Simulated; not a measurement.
# CrF6Mg, PBE +U: a self-consistent calculation at fixed positions

Program: an electronic-structure code (development build), plane waves with its own PAW datasets. The cell is strained, with displaced atoms. It was generated, and needn't be a real material.

## Input

Lengths are in Å, energies in eV and positions fractional. Keys for the starting density, mixing and convergence are left out.

```yaml
crystal:
  lattice:
    - [5.068931, 0.113912, -0.072352]
    - [-2.435814, 4.226414, 0.071453]
    - [-0.128029, -2.820523, 4.199306]
  atoms:
    - { symbol: Cr, position: [0.00175, 0.000595, 0.999911] }
    - { symbol: F, position: [0.236198, 0.894916, 0.760309] }
    - { symbol: F, position: [0.856092, 0.105918, 0.764035] }
    - { symbol: F, position: [0.651485, 0.515734, 0.757594] }
    - { symbol: F, position: [0.751351, 0.10583, 0.238352] }
    - { symbol: F, position: [0.140242, 0.88737, 0.246967] }
    - { symbol: F, position: [0.336436, 0.48155, 0.236346] }
    - { symbol: Mg, position: [0.503721, 0.001286, 0.500879] }
kpoints:
  mp_grid: { grid: [4, 5, 4], shift: [0.5, 0.5, 0.5] }
magnetization:
  spin_polarized: true
scf:
  occupations: { method: fermi_dirac }
hamiltonian:
  pseudopotentials: { kind: paw }
  xc: pbe
  hubbard:
    projectors: all-electron-ortho-atomic
    sites: [{ species: Cr, l: d, u_eff: 4.17 }]
basis:
  ecutwfc: 420
```

## Result

- Free energy: -10154.3158 eV per cell, -1269.2895 eV per atom (its zero depends on the PAW datasets)
- Energy extrapolated to zero smearing: -10154.3155 eV per cell
- Valence electrons: 66
- k-points at the start of the run: 40
- Spin: collinear
- Total spin moment of the cell: about 2.0 μB

Electrons near each atom are the smooth valence density's integral over a sphere (radii in Å: Cr 1.40, F 0.96, Mg 1.40). The spheres may overlap, only waves up to 11 Å⁻¹ are summed, and the values aren't ionic charges. The spin moments are the program's own, from other spheres that don't overlap.

| Atom | Electrons | Spin moment, μB |
|---|---|---|
| Cr 1 | 15.37 | 1.59 |
| F 2 | 6.76 | 0.00 |
| F 3 | 6.81 | 0.00 |
| F 4 | 6.77 | 0.00 |
| F 5 | 6.75 | -0.01 |
| F 6 | 6.79 | -0.01 |
| F 7 | 6.78 | 0.00 |
| Mg 8 | 10.48 | 0.00 |

Eigenvalues of the Hubbard occupation matrices (spin up; spin down):

- Cr 1 3d: 0.28 0.34 0.34 0.97 0.97; 0.14 0.14 0.18 0.28 0.29

Long-wave Fourier components of the smooth valence density, as its integral over the cell times exp(-iG·r), in electrons:

| h k l | d, Å | Re | Im |
|---|---|---|---|
| 0 0 1 | 4.221 | 5.15 | 0.02 |
| 1 0 0 | 4.175 | 4.30 | -0.07 |
| 1 -1 0 | 4.091 | 3.30 | -0.03 |
| 0 1 -1 | 4.033 | 4.15 | -0.46 |
| 1 0 -1 | 3.669 | 25.0 | -0.04 |
| 0 1 0 | 3.575 | 24.2 | -0.03 |
| 1 -1 1 | 3.488 | 24.2 | 1.20 |
| 1 -1 -1 | 2.586 | 9.00 | -0.29 |
| 1 0 1 | 2.559 | 8.61 | -0.17 |
| 1 1 -1 | 2.536 | 1.66 | -0.59 |
| 2 -1 0 | 2.532 | 1.48 | -0.90 |
| 0 1 -2 | 2.524 | 9.42 | -0.99 |
| 1 -2 1 | 2.438 | 1.58 | 0.23 |
| 1 0 -2 | 2.217 | 0.49 | -0.45 |

This state isn't known to be the ground state.
